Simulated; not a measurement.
# Mo, r2SCAN: a self-consistent calculation at fixed positions

Program: an electronic-structure code (development build), plane waves with its own PAW datasets. The cell matches entry 9008543 of the Crystallography Open Database, at 1.048 times its volume per atom.

## Input

Lengths are in Å, energies in eV and positions fractional. Keys for the starting density, mixing and convergence are left out.

```yaml
crystal:
  lattice:
    - [-1.59837705, 1.59837705, 1.59837705]
    - [1.59837705, -1.59837705, 1.59837705]
    - [1.59837705, 1.59837705, -1.59837705]
  atoms:
    - { symbol: Mo, position: [0.0, 0.0, 0.0] }
kpoints:
  mp_grid: { grid: [8, 8, 8], shift: [0.5, 0.5, 0.5] }
magnetization:
  spin_polarized: false
scf:
  occupations: { method: fermi_dirac, width: 0.0161 }
  lower_state_search: "off"
hamiltonian:
  pseudopotentials: { kind: paw }
  xc: r2scan
basis:
  ecutwfc: 500
```

## Result

- Free energy: -4967.5656 eV per cell, -4967.5656 eV per atom (its zero depends on the PAW datasets)
- Energy extrapolated to zero smearing: -4967.5650 eV per cell
- Valence electrons: 14
- k-points at the start of the run: 26
- Spin: not polarised

Electrons near each atom are the smooth valence density's integral over a sphere (radii in Å: Mo 1.40). The spheres may overlap, only waves up to 11 Å⁻¹ are summed, and the values aren't ionic charges.

| Atom | Electrons |
|---|---|
| Mo 1 | 12.73 |

Long-wave Fourier components of the smooth valence density, as its integral over the cell times exp(-iG·r), in electrons:

| h k l | d, Å | Re | Im |
|---|---|---|---|
| 1 0 -1 | 2.260 | 5.29 | 0.00 |
| 1 -1 0 | 2.260 | 5.29 | 0.00 |
| 0 0 1 | 2.260 | 5.29 | 0.00 |
| 0 1 0 | 2.260 | 5.29 | 0.00 |
| 0 1 -1 | 2.260 | 5.29 | 0.00 |
| 1 0 0 | 2.260 | 5.29 | 0.00 |
| 1 -1 -1 | 1.598 | 2.58 | 0.00 |
| 1 1 -1 | 1.598 | 2.58 | 0.00 |
| 1 -1 1 | 1.598 | 2.58 | 0.00 |
| 0 1 1 | 1.305 | 1.38 | 0.00 |
| 0 1 -2 | 1.305 | 1.38 | 0.00 |
| 0 2 -1 | 1.305 | 1.38 | 0.00 |
| 1 0 1 | 1.305 | 1.38 | 0.00 |
| 1 0 -2 | 1.305 | 1.38 | 0.00 |

This state isn't known to be the ground state.
